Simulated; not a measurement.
# Ti2Si2Li2, PBEsol: a self-consistent calculation at fixed positions

Program: an electronic-structure code (development build), plane waves with its own PAW datasets. The cell is a known structure type with other elements put in, at an estimated volume. It was generated, and needn't be a real material.

## Input

Lengths are in Å, energies in eV and positions fractional. Keys for the starting density, mixing and convergence are left out.

```yaml
crystal:
  lattice:
    - [3.82487203, 0.0, 0.0]
    - [0.0, 3.82487203, 0.0]
    - [0.0, 0.0, 6.82556922]
  atoms:
    - { symbol: Ti, position: [0.75, 0.25, 0.0], spin: 1.0 }
    - { symbol: Ti, position: [0.25, 0.75, 0.0], spin: 1.0 }
    - { symbol: Si, position: [0.25, 0.25, 0.223], spin: 0.0 }
    - { symbol: Si, position: [0.75, 0.75, 0.777], spin: 0.0 }
    - { symbol: Li, position: [0.25, 0.25, 0.622], spin: 0.0 }
    - { symbol: Li, position: [0.75, 0.75, 0.378], spin: 0.0 }
kpoints:
  mp_grid: { grid: [5, 5, 3], shift: [0.0, 0.0, 0.5] }
magnetization:
  spin_polarized: true
scf:
  occupations: { method: fermi_dirac, width: 0.0527 }
hamiltonian:
  pseudopotentials: { kind: paw }
  xc: pbesol
basis:
  ecutwfc: 420
```

## Result

- Free energy: -6597.2357 eV per cell, -1099.5393 eV per atom (its zero depends on the PAW datasets)
- Energy extrapolated to zero smearing: -6597.2087 eV per cell
- Valence electrons: 38
- k-points at the start of the run: 12
- Spin: collinear
- Total spin moment of the cell: about 0.5 μB

Electrons near each atom are the smooth valence density's integral over a sphere (radii in Å: Ti 1.40, Si 1.40, Li 1.40). The spheres may overlap, only waves up to 11 Å⁻¹ are summed, and the values aren't ionic charges. The spin moments are the program's own, from other spheres that don't overlap.

| Atom | Electrons | Spin moment, μB |
|---|---|---|
| Ti 1 | 11.34 | 0.15 |
| Ti 2 | 11.34 | 0.15 |
| Si 3 | 3.60 | 0.00 |
| Si 4 | 3.60 | 0.00 |
| Li 5 | 2.63 | 0.01 |
| Li 6 | 2.63 | 0.01 |

Long-wave Fourier components of the smooth valence density, as its integral over the cell times exp(-iG·r), in electrons:

| h k l | d, Å | Re | Im |
|---|---|---|---|
| 0 0 1 | 6.826 | 18.8 | 0.00 |
| 0 0 2 | 3.413 | 13.3 | 0.00 |
| 0 1 1 | 3.337 | -0.09 | 0.00 |
| 0 1 -1 | 3.337 | 0.09 | 0.00 |
| 1 0 1 | 3.337 | -0.09 | 0.00 |
| 1 0 -1 | 3.337 | 0.09 | 0.00 |
| 1 1 0 | 2.705 | 8.26 | 0.00 |
| 1 -1 0 | 2.705 | -8.26 | 0.00 |
| 0 1 2 | 2.546 | -3.93 | 0.00 |
| 0 1 -2 | 2.546 | 3.93 | 0.00 |
| 1 0 2 | 2.546 | -3.93 | 0.00 |
| 1 0 -2 | 2.546 | 3.93 | 0.00 |
| 1 1 1 | 2.514 | 14.5 | 0.00 |
| 1 1 -1 | 2.514 | 14.5 | 0.00 |

This state isn't known to be the ground state.
